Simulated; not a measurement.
# Hg6S4Br4, a composed functional: a self-consistent calculation at fixed positions

Program: an electronic-structure code (development build), plane waves with its own PAW datasets. The cell is a known structure type with other elements put in, at an estimated volume. It was generated, and needn't be a real material.

## Input

Lengths are in Å, energies in eV and positions fractional. Keys for the starting density, mixing and convergence are left out.

```yaml
crystal:
  lattice:
    - [-4.63603, 4.63603, 4.63603]
    - [4.63603, -4.63603, 4.63603]
    - [4.63603, 4.63603, -4.63603]
  atoms:
    - { symbol: Hg, position: [0.25, 0.5529, 0.3029] }
    - { symbol: Hg, position: [0.75, 0.9471, 0.1971] }
    - { symbol: Hg, position: [0.3029, 0.25, 0.5529] }
    - { symbol: Hg, position: [0.1971, 0.75, 0.9471] }
    - { symbol: Hg, position: [0.5529, 0.3029, 0.25] }
    - { symbol: Hg, position: [0.9471, 0.1971, 0.75] }
    - { symbol: S, position: [0.5418, 0.5418, 0.5418] }
    - { symbol: S, position: [0.5, 0.0, 0.9582] }
    - { symbol: S, position: [0.9582, 0.5, 0.0] }
    - { symbol: S, position: [0.0, 0.9582, 0.5] }
    - { symbol: Br, position: [0.0214, 0.0214, 0.0214] }
    - { symbol: Br, position: [0.5, 0.0, 0.4786] }
    - { symbol: Br, position: [0.4786, 0.5, 0.0] }
    - { symbol: Br, position: [0.0, 0.4786, 0.5] }
kpoints:
  mp_grid: { grid: [3, 3, 3], shift: [0.0, 0.0, 0.0] }
magnetization:
  spin_polarized: false
scf:
  occupations: { method: fermi_dirac }
  lower_state_search: "off"
hamiltonian:
  pseudopotentials: { kind: paw }
  xc: { exchange: r2scan, correlation: pbesol }
basis:
  ecutwfc: 500
```

## Result

- Free energy: -97888.6178 eV per cell, -6992.0441 eV per atom (its zero depends on the PAW datasets)
- Energy extrapolated to zero smearing: -97888.6177 eV per cell
- Valence electrons: 172
- k-points at the start of the run: 4
- Spin: not polarised

Electrons near each atom are the smooth valence density's integral over a sphere (radii in Å: Hg 1.40, S 1.32, Br 1.40). The spheres may overlap, only waves up to 11 Å⁻¹ are summed, and the values aren't ionic charges.

| Atom | Electrons |
|---|---|
| Hg 1 | 18.45 |
| Hg 2 | 18.45 |
| Hg 3 | 18.45 |
| Hg 4 | 18.45 |
| Hg 5 | 18.45 |
| Hg 6 | 18.45 |
| S 7 | 5.22 |
| S 8 | 5.22 |
| S 9 | 5.22 |
| S 10 | 5.22 |
| Br 11 | 6.09 |
| Br 12 | 6.09 |
| Br 13 | 6.09 |
| Br 14 | 6.09 |

Long-wave Fourier components of the smooth valence density, as the integral over the cell of the density times exp(-iG·r), in electrons:

| h k l | d, Å | Re | Im |
|---|---|---|---|
| 0 0 1 | 6.556 | 0.00 | -21.0 |
| 0 1 0 | 6.556 | 0.00 | -21.0 |
| 0 1 -1 | 6.556 | 0.00 | 21.0 |
| 1 0 0 | 6.556 | 0.00 | -21.0 |
| 1 0 -1 | 6.556 | 0.00 | -21.0 |
| 1 -1 0 | 6.556 | 0.00 | 21.0 |
| 1 1 -1 | 4.636 | -22.3 | 0.00 |
| 1 -1 1 | 4.636 | -22.3 | 0.00 |
| 1 -1 -1 | 4.636 | -22.3 | 0.00 |
| 0 1 1 | 3.785 | 17.3 | 34.3 |
| 0 1 -2 | 3.785 | 17.3 | 34.3 |
| 0 2 -1 | 3.785 | -17.3 | 34.3 |
| 1 0 1 | 3.785 | 17.3 | 34.3 |
| 1 0 -2 | 3.785 | -17.3 | -34.3 |

This state isn't known to be the ground state.
